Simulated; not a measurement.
# Ba2YbReO6, PBE: a self-consistent calculation at fixed positions

Program: an electronic-structure code (development build), plane waves with its own PAW datasets. The cell is strained, with displaced atoms. It was generated, and needn't be a real material.

## Input

Lengths are in Å, energies in eV and positions fractional. Keys for the starting density, mixing and convergence are left out.

```yaml
crystal:
  lattice:
    - [-0.013065, 4.113398, 4.049853]
    - [4.098109, -0.011438, 4.048227]
    - [4.084718, 4.098381, 0.001952]
  atoms:
    - { symbol: Ba, position: [0.266514, 0.253534, 0.247795] }
    - { symbol: Ba, position: [0.760828, 0.750752, 0.7569] }
    - { symbol: Yb, position: [0.492708, 0.496957, 0.49281] }
    - { symbol: Re, position: [0.012566, 0.001026, 0.996543] }
    - { symbol: O, position: [0.747161, 0.238314, 0.255096] }
    - { symbol: O, position: [0.249309, 0.755861, 0.246946] }
    - { symbol: O, position: [0.233174, 0.763835, 0.755251] }
    - { symbol: O, position: [0.753633, 0.254183, 0.748] }
    - { symbol: O, position: [0.252512, 0.242518, 0.764227] }
    - { symbol: O, position: [0.753248, 0.747967, 0.242867] }
kpoints:
  mp_grid: { grid: [4, 4, 4], shift: [0.5, 0.5, 0.5] }
magnetization:
  spin_polarized: false
scf:
  occupations: { method: fermi_dirac }
  lower_state_search: "off"
hamiltonian:
  pseudopotentials: { kind: paw }
  xc: pbe
basis:
  ecutwfc: 420
```

## Result

- Free energy: -39975.9802 eV per cell, -3997.5980 eV per atom (its zero depends on the PAW datasets)
- Energy extrapolated to zero smearing: -39975.8901 eV per cell
- Valence electrons: 95
- k-points at the start of the run: 32
- Spin: not polarised

Electrons near each atom are the smooth valence density's integral over a sphere (radii in Å: Ba 1.40, Yb 1.40, Re 1.40, O 0.95). The spheres may overlap, only waves up to 11 Å⁻¹ are summed, and the values aren't ionic charges.

| Atom | Electrons |
|---|---|
| Ba 1 | 7.42 |
| Ba 2 | 7.42 |
| Yb 3 | 22.99 |
| Re 4 | 14.06 |
| O 5 | 5.74 |
| O 6 | 5.75 |
| O 7 | 5.72 |
| O 8 | 5.69 |
| O 9 | 5.78 |
| O 10 | 5.71 |

Long-wave Fourier components of the smooth valence density, as the integral over the cell of the density times exp(-iG·r), in electrons:

| h k l | d, Å | Re | Im |
|---|---|---|---|
| 1 0 0 | 4.729 | -8.40 | -1.67 |
| 0 1 0 | 4.726 | -7.81 | -0.46 |
| 1 1 1 | 4.709 | -8.74 | -2.84 |
| 0 0 1 | 4.706 | -7.68 | -0.70 |
| 1 0 1 | 4.112 | 29.1 | 2.06 |
| 0 1 1 | 4.098 | 29.2 | 2.02 |
| 1 1 0 | 4.048 | 29.0 | 1.44 |
| 1 -1 0 | 2.912 | 21.6 | -1.83 |
| 1 1 2 | 2.893 | 21.1 | 1.23 |
| 2 1 1 | 2.886 | 20.9 | 1.43 |
| 0 1 -1 | 2.883 | 21.3 | -0.44 |
| 1 2 1 | 2.880 | 21.1 | -0.08 |
| 1 0 -1 | 2.880 | 21.3 | -2.30 |
| 2 0 1 | 2.480 | -7.94 | -2.78 |

This state isn't known to be the ground state.
